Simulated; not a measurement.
# I2Li2O4H8, r2SCAN: a self-consistent calculation at fixed positions

Program: an electronic-structure code (development build), plane waves with its own PAW datasets. The cell is a crystal's, with a point defect. It was generated, and needn't be a real material.

## Input

Lengths are in Å, energies in eV and positions fractional. Keys for the starting density, mixing and convergence are left out.

```yaml
crystal:
  lattice:
    - [5.499091, -0.107103, -0.010785]
    - [2.569566, 5.991187, -0.118726]
    - [1.060453, 2.831286, 6.257601]
  atoms:
    - { symbol: I, position: [0.242897, 0.14374, 0.218418] }
    - { symbol: I, position: [0.751291, 0.871681, 0.788572] }
    - { symbol: Li, position: [0.302877, 0.402218, 0.467027] }
    - { symbol: Li, position: [0.711799, 0.583985, 0.523248] }
    - { symbol: O, position: [0.971674, 0.694222, 0.30532] }
    - { symbol: O, position: [0.011747, 0.298617, 0.688567] }
    - { symbol: H, position: [0.611234, 0.483655, 0.309652] }
    - { symbol: O, position: [0.383536, 0.498828, 0.691357] }
    - { symbol: H, position: [0.983751, 0.712465, 0.158604] }
    - { symbol: O, position: [0.030672, 0.287047, 0.830213] }
    - { symbol: H, position: [0.101493, 0.805623, 0.28263] }
    - { symbol: H, position: [0.929727, 0.204406, 0.710218] }
    - { symbol: H, position: [0.565671, 0.610102, 0.186408] }
    - { symbol: H, position: [0.44266, 0.367862, 0.831198] }
    - { symbol: H, position: [0.73924, 0.349512, 0.289292] }
    - { symbol: H, position: [0.272226, 0.628605, 0.73465] }
kpoints:
  mp_grid: { grid: [4, 3, 3], shift: [0.0, 0.0, 0.5] }
magnetization:
  spin_polarized: false
scf:
  occupations: { method: fermi_dirac, width: 0.0355 }
  lower_state_search: "off"
hamiltonian:
  pseudopotentials: { kind: paw }
  xc: r2scan
basis:
  ecutwfc: 500
```

## Result

- Free energy: -17856.7574 eV per cell, -1116.0473 eV per atom (its zero depends on the PAW datasets)
- Energy extrapolated to zero smearing: -17856.7418 eV per cell
- Valence electrons: 72
- k-points at the start of the run: 19
- Spin: not polarised

Electrons near each atom are the smooth valence density's integral over a sphere (radii in Å: I 1.40, Li 1.40, O 0.95, H 0.66). The spheres may overlap, only waves up to 11 Å⁻¹ are summed, and the values aren't ionic charges.

| Atom | Electrons |
|---|---|
| I 1 | 15.08 |
| I 2 | 15.11 |
| Li 3 | 2.86 |
| Li 4 | 2.95 |
| O 5 | 5.90 |
| O 6 | 7.46 |
| H 7 | 0.80 |
| O 8 | 6.02 |
| H 9 | 1.04 |
| O 10 | 7.16 |
| H 11 | 0.69 |
| H 12 | 1.48 |
| H 13 | 0.66 |
| H 14 | 1.00 |
| H 15 | 0.61 |
| H 16 | 1.02 |

Long-wave Fourier components of the smooth valence density, as its integral over the cell times exp(-iG·r), in electrons:

| h k l | d, Å | Re | Im |
|---|---|---|---|
| 0 0 1 | 6.312 | -1.52 | 7.90 |
| 0 1 0 | 5.544 | 1.91 | -5.92 |
| 0 1 1 | 5.351 | 4.96 | -5.41 |
| 1 0 0 | 5.095 | 11.2 | -3.33 |
| 1 1 0 | 4.656 | -20.7 | -0.75 |
| 1 1 1 | 4.491 | -12.6 | 0.23 |
| 1 0 -1 | 3.998 | 19.2 | 0.55 |
| 1 0 1 | 3.932 | -16.6 | 1.14 |
| 0 1 -1 | 3.528 | 12.2 | 2.29 |
| 0 1 2 | 3.380 | -15.7 | 5.17 |
| 1 1 -1 | 3.281 | 2.57 | -4.24 |
| 1 -1 0 | 3.228 | 21.3 | 7.50 |
| 1 -1 -1 | 3.206 | 31.0 | 0.12 |
| 1 2 1 | 3.169 | -6.97 | -3.34 |

This state isn't known to be the ground state.
